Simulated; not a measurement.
# Sn2Se8Co4Ba2, r2SCAN: a self-consistent calculation at fixed positions

Program: an electronic-structure code (development build), plane waves with its own PAW datasets. The cell is a known structure type with other elements put in, at an estimated volume. It was generated, and needn't be a real material.

## Input

Lengths are in Å, energies in eV and positions fractional. Keys for the starting density, mixing and convergence are left out.

```yaml
crystal:
  lattice:
    - [-11.080334, 0.0, 0.0]
    - [0.0, -5.584085, 3.357737]
    - [0.0, 5.584085, 3.357737]
  atoms:
    - { symbol: Sn, position: [0.75, 0.43886, 0.73406] }
    - { symbol: Sn, position: [0.25, 0.73406, 0.43886] }
    - { symbol: Se, position: [0.75, 0.10935, 0.32845] }
    - { symbol: Se, position: [0.25, 0.32845, 0.10935] }
    - { symbol: Se, position: [0.75, 0.80437, 0.68683] }
    - { symbol: Se, position: [0.25, 0.68683, 0.80437] }
    - { symbol: Se, position: [0.92831, 0.48902, 0.99398] }
    - { symbol: Se, position: [0.07169, 0.99398, 0.48902] }
    - { symbol: Se, position: [0.57169, 0.48902, 0.99398] }
    - { symbol: Se, position: [0.42831, 0.99398, 0.48902] }
    - { symbol: Co, position: [0.87149, 0.80095, 0.37145] }
    - { symbol: Co, position: [0.12851, 0.37145, 0.80095] }
    - { symbol: Co, position: [0.62851, 0.80095, 0.37145] }
    - { symbol: Co, position: [0.37149, 0.37145, 0.80095] }
    - { symbol: Ba, position: [0.0, 0.99921, 0.99921] }
    - { symbol: Ba, position: [0.5, 0.99921, 0.99921] }
kpoints:
  mp_grid: { grid: [2, 3, 3], shift: [0.5, 0.0, 0.0] }
magnetization:
  spin_polarized: false
scf:
  occupations: { method: fermi_dirac, width: 0.1284 }
  lower_state_search: "off"
hamiltonian:
  pseudopotentials: { kind: paw }
  xc: r2scan
basis:
  ecutwfc: 500
```

## Result

- Free energy: -88365.4488 eV per cell, -5522.8406 eV per atom (its zero depends on the PAW datasets)
- Energy extrapolated to zero smearing: -88365.0434 eV per cell
- Valence electrons: 244
- k-points at the start of the run: 4
- Spin: not polarised

Electrons near each atom are the smooth valence density's integral over a sphere (radii in Å: Sn 1.40, Se 1.40, Co 1.39, Ba 1.40). The spheres may overlap, only waves up to 11 Å⁻¹ are summed, and the values aren't ionic charges.

| Atom | Electrons |
|---|---|
| Sn 1 | 12.37 |
| Sn 2 | 12.37 |
| Se 3 | 15.11 |
| Se 4 | 15.11 |
| Se 5 | 15.19 |
| Se 6 | 15.19 |
| Se 7 | 15.17 |
| Se 8 | 15.17 |
| Se 9 | 15.17 |
| Se 10 | 15.17 |
| Co 11 | 16.49 |
| Co 12 | 16.49 |
| Co 13 | 16.49 |
| Co 14 | 16.49 |
| Ba 15 | 7.32 |
| Ba 16 | 7.32 |

Long-wave Fourier components of the smooth valence density, as its integral over the cell times exp(-iG·r), in electrons:

| h k l | d, Å | Re | Im |
|---|---|---|---|
| 0 0 1 | 5.755 | -5.89 | 18.4 |
| 0 1 0 | 5.755 | -5.89 | 18.4 |
| 0 1 -1 | 5.584 | -78.6 | 0.00 |
| 2 0 0 | 5.540 | -33.4 | 0.00 |
| 1 0 1 | 5.107 | 23.8 | -15.9 |
| 1 0 -1 | 5.107 | -23.8 | -15.9 |
| 1 1 0 | 5.107 | -23.8 | 15.9 |
| 1 -1 0 | 5.107 | 23.8 | 15.9 |
| 1 1 -1 | 4.987 | -10.1 | 0.00 |
| 1 -1 1 | 4.987 | 10.1 | 0.00 |
| 2 0 1 | 3.991 | 17.9 | -11.2 |
| 2 0 -1 | 3.991 | 17.9 | 11.2 |
| 2 1 0 | 3.991 | 17.9 | -11.2 |
| 2 -1 0 | 3.991 | 17.9 | 11.2 |

This state isn't known to be the ground state.
